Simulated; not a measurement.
# Sb6Sc6, r2SCAN: a self-consistent calculation at fixed positions

Program: an electronic-structure code (development build), plane waves with its own PAW datasets. The cell is a slab in vacuum. It was generated, and needn't be a real material.

## Input

Lengths are in Å, energies in eV and positions fractional. Keys for the starting density, mixing and convergence are left out.

```yaml
crystal:
  lattice:
    - [4.372749, 0.0, 0.0]
    - [0.030604, -4.474087, 0.0]
    - [0.0, 0.0, 32.09833867]
  atoms:
    - { symbol: Sb, position: [0.735462, 0.266741, 0.2656005] }
    - { symbol: Sb, position: [0.250677, 0.742824, 0.35824827] }
    - { symbol: Sb, position: [0.766831, 0.26036, 0.45300271] }
    - { symbol: Sb, position: [0.264913, 0.764993, 0.54506064] }
    - { symbol: Sb, position: [0.80246, 0.258361, 0.63860028] }
    - { symbol: Sb, position: [0.307816, 0.7875, 0.73518879] }
    - { symbol: Sc, position: [0.269798, 0.744944, 0.26481121] }
    - { symbol: Sc, position: [0.767991, 0.263571, 0.3571066] }
    - { symbol: Sc, position: [0.278965, 0.753611, 0.45503719] }
    - { symbol: Sc, position: [0.763924, 0.252554, 0.5472205] }
    - { symbol: Sc, position: [0.313039, 0.782715, 0.64078388] }
    - { symbol: Sc, position: [0.797482, 0.274175, 0.7341478] }
kpoints:
  mp_grid: { grid: [4, 4, 1], shift: [0.0, 0.5, 0.0] }
magnetization:
  spin_polarized: false
scf:
  occupations: { method: fermi_dirac }
hamiltonian:
  pseudopotentials: { kind: paw }
  xc: r2scan
efield:
  axis: 3
  dipole_correction: true
basis:
  ecutwfc: 500
```

## Result

- Free energy: -51848.5454 eV per cell, -4320.7121 eV per atom (its zero depends on the PAW datasets)
- Energy extrapolated to zero smearing: -51848.5215 eV per cell
- Valence electrons: 156
- k-points at the start of the run: 8
- Spin: not polarised

Electrons near each atom are the smooth valence density's integral over a sphere (radii in Å: Sb 1.40, Sc 1.40). The spheres may overlap, only waves up to 11 Å⁻¹ are summed, and the values aren't ionic charges.

| Atom | Electrons |
|---|---|
| Sb 1 | 13.19 |
| Sb 2 | 13.21 |
| Sb 3 | 13.21 |
| Sb 4 | 13.24 |
| Sb 5 | 13.23 |
| Sb 6 | 13.16 |
| Sc 7 | 9.22 |
| Sc 8 | 9.26 |
| Sc 9 | 9.26 |
| Sc 10 | 9.27 |
| Sc 11 | 9.25 |
| Sc 12 | 9.20 |

Long-wave Fourier components of the smooth valence density, as the integral over the cell of the density times exp(-iG·r), in electrons:

| h k l | d, Å | Re | Im |
|---|---|---|---|
| 0 0 1 | 32.098 | -87.2 | -0.31 |
| 0 0 2 | 16.049 | -17.4 | -0.11 |
| 0 0 3 | 10.699 | 25.8 | 1.06 |
| 0 0 4 | 8.025 | 19.3 | -1.47 |
| 0 0 5 | 6.420 | -13.8 | 0.54 |
| 0 0 6 | 5.350 | -18.7 | 1.22 |
| 0 0 7 | 4.585 | 2.90 | -2.32 |
| 0 1 0 | 4.474 | 0.25 | -0.34 |
| 0 1 1 | 4.431 | -3.78 | 5.48 |
| 0 1 -1 | 4.431 | 3.26 | -4.96 |
| 1 0 0 | 4.373 | -2.99 | 0.47 |
| 1 0 1 | 4.333 | 3.48 | -0.21 |
| 1 0 -1 | 4.333 | -3.54 | -0.22 |
| 0 1 2 | 4.310 | -1.82 | -3.39 |

This state isn't known to be the ground state.
